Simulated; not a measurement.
# PdGd, r2SCAN +U: a self-consistent calculation at fixed positions

Program: an electronic-structure code (development build), plane waves with its own PAW datasets. The cell is a known structure type with other elements put in, then strained and with its atoms displaced. It was generated, and needn't be a real material.

## Input

Lengths are in Å, energies in eV and positions fractional. Keys for the starting density, mixing and convergence are left out.

```yaml
crystal:
  lattice:
    - [3.468835, 0.002717, -0.00802]
    - [0.002717, 3.471419, -0.003528]
    - [-0.00802, -0.003528, 3.462333]
  atoms:
    - { symbol: Pd, position: [0.966601, 0.005893, 0.021572], spin: 1.0 }
    - { symbol: Gd, position: [0.447376, 0.477749, 0.494435], spin: -7.0 }
kpoints:
  mp_grid: { grid: [5, 5, 5], shift: [0.0, 0.0, 0.0] }
magnetization:
  spin_polarized: true
scf:
  occupations: { method: tetrahedron }
hamiltonian:
  pseudopotentials: { kind: paw }
  xc: r2scan
  hubbard:
    projectors: all-electron-ortho-atomic
    sites:
      - { species: Gd, l: f, u_eff: 2.24 }
      - { species: Pd, l: d, u_eff: 3.43 }
basis:
  ecutwfc: 500
```

## Result

- Free energy: -16332.3712 eV per cell, -8166.1856 eV per atom (its zero depends on the PAW datasets)
- Valence electrons: 36
- k-points at the start of the run: 63
- Spin: collinear
- Total spin moment of the cell: about -7.9 μB

Electrons near each atom are the smooth valence density's integral over a sphere (radii in Å: Pd 1.40, Gd 1.40). The spheres may overlap, only waves up to 11 Å⁻¹ are summed, and the values aren't ionic charges. The spin moments are the program's own, from other spheres that don't overlap.

| Atom | Electrons | Spin moment, μB |
|---|---|---|
| Pd 1 | 17.50 | -0.10 |
| Gd 2 | 15.76 | -7.24 |

Long-wave Fourier components of the smooth valence density, as its integral over the cell times exp(-iG·r), in electrons:

| h k l | d, Å | Re | Im |
|---|---|---|---|
| 0 1 0 | 3.471 | 1.53 | -2.11 |
| 1 0 0 | 3.469 | 1.78 | -1.06 |
| 0 0 1 | 3.462 | 1.32 | -2.18 |
| 1 0 -1 | 2.456 | 17.3 | 5.76 |
| 1 1 0 | 2.456 | 17.1 | 5.51 |
| 0 1 -1 | 2.454 | 18.1 | 1.84 |
| 1 -1 0 | 2.452 | 17.7 | 3.98 |
| 0 1 1 | 2.449 | 17.9 | -0.19 |
| 1 0 1 | 2.445 | 17.5 | 3.73 |
| 1 1 -1 | 2.007 | 1.06 | -0.54 |
| 1 -1 -1 | 2.003 | 0.34 | 1.73 |
| 1 -1 1 | 1.999 | 0.91 | -0.65 |
| 1 1 1 | 1.999 | 1.60 | -2.90 |
| 0 2 0 | 1.736 | 10.6 | 0.94 |

This state isn't known to be the ground state.
